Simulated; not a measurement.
# LuB6, PBE with spin-orbit coupling: a self-consistent calculation at fixed positions

Program: an electronic-structure code (development build), plane waves with its own PAW datasets. The cell is a known structure type with other elements put in, at an estimated volume. It was generated, and needn't be a real material.

## Input

Lengths are in Å, energies in eV and positions fractional. Keys for the starting density, mixing and convergence are left out.

```yaml
crystal:
  lattice:
    - [4.026776, 0.0, 0.0]
    - [0.0, 4.026776, 0.0]
    - [0.0, 0.0, 4.026776]
  atoms:
    - { symbol: Lu, position: [0.0, 0.0, 0.0] }
    - { symbol: B, position: [0.5, 0.5, 0.207] }
    - { symbol: B, position: [0.5, 0.5, 0.793] }
    - { symbol: B, position: [0.207, 0.5, 0.5] }
    - { symbol: B, position: [0.793, 0.5, 0.5] }
    - { symbol: B, position: [0.5, 0.207, 0.5] }
    - { symbol: B, position: [0.5, 0.793, 0.5] }
kpoints:
  mp_grid: { grid: [5, 5, 5], shift: [0.5, 0.5, 0.5] }
magnetization:
  noncollinear: true
  spin_orbit: true
scf:
  occupations: { method: fermi_dirac, width: 0.1086 }
hamiltonian:
  pseudopotentials: { kind: paw_fr }
  xc: pbe
basis:
  ecutwfc: 420
```

## Result

- Free energy: -15686.6475 eV per cell, -2240.9496 eV per atom (its zero depends on the PAW datasets)
- Energy extrapolated to zero smearing: -15686.6283 eV per cell
- Valence electrons: 43
- k-points at the start of the run: 10
- Spin: spinor wavefunctions, with every site's spin moment under 0.01 μB

Electrons near each atom are the smooth valence density's integral over a sphere (radii in Å: Lu 1.40, B 1.15). The spheres may overlap, only waves up to 11 Å⁻¹ are summed, and the values aren't ionic charges.

| Atom | Electrons |
|---|---|
| Lu 1 | 22.68 |
| B 2 | 3.90 |
| B 3 | 3.90 |
| B 4 | 3.90 |
| B 5 | 3.90 |
| B 6 | 3.90 |
| B 7 | 3.90 |

Long-wave Fourier components of the smooth valence density, as its integral over the cell times exp(-iG·r), in electrons:

| h k l | d, Å | Re | Im |
|---|---|---|---|
| 0 0 1 | 4.027 | 12.7 | 0.00 |
| 0 1 0 | 4.027 | 12.7 | 0.00 |
| 1 0 0 | 4.027 | 12.7 | 0.00 |
| 0 1 1 | 2.847 | 17.8 | 0.00 |
| 0 1 -1 | 2.847 | 17.8 | 0.00 |
| 1 0 1 | 2.847 | 17.8 | 0.00 |
| 1 0 -1 | 2.847 | 17.8 | 0.00 |
| 1 1 0 | 2.847 | 17.8 | 0.00 |
| 1 -1 0 | 2.847 | 17.8 | 0.00 |
| 1 1 1 | 2.325 | 15.8 | 0.00 |
| 1 1 -1 | 2.325 | 15.8 | 0.00 |
| 1 -1 1 | 2.325 | 15.8 | 0.00 |
| 1 -1 -1 | 2.325 | 15.8 | 0.00 |
| 0 0 2 | 2.013 | 14.0 | 0.00 |

This state isn't known to be the ground state.
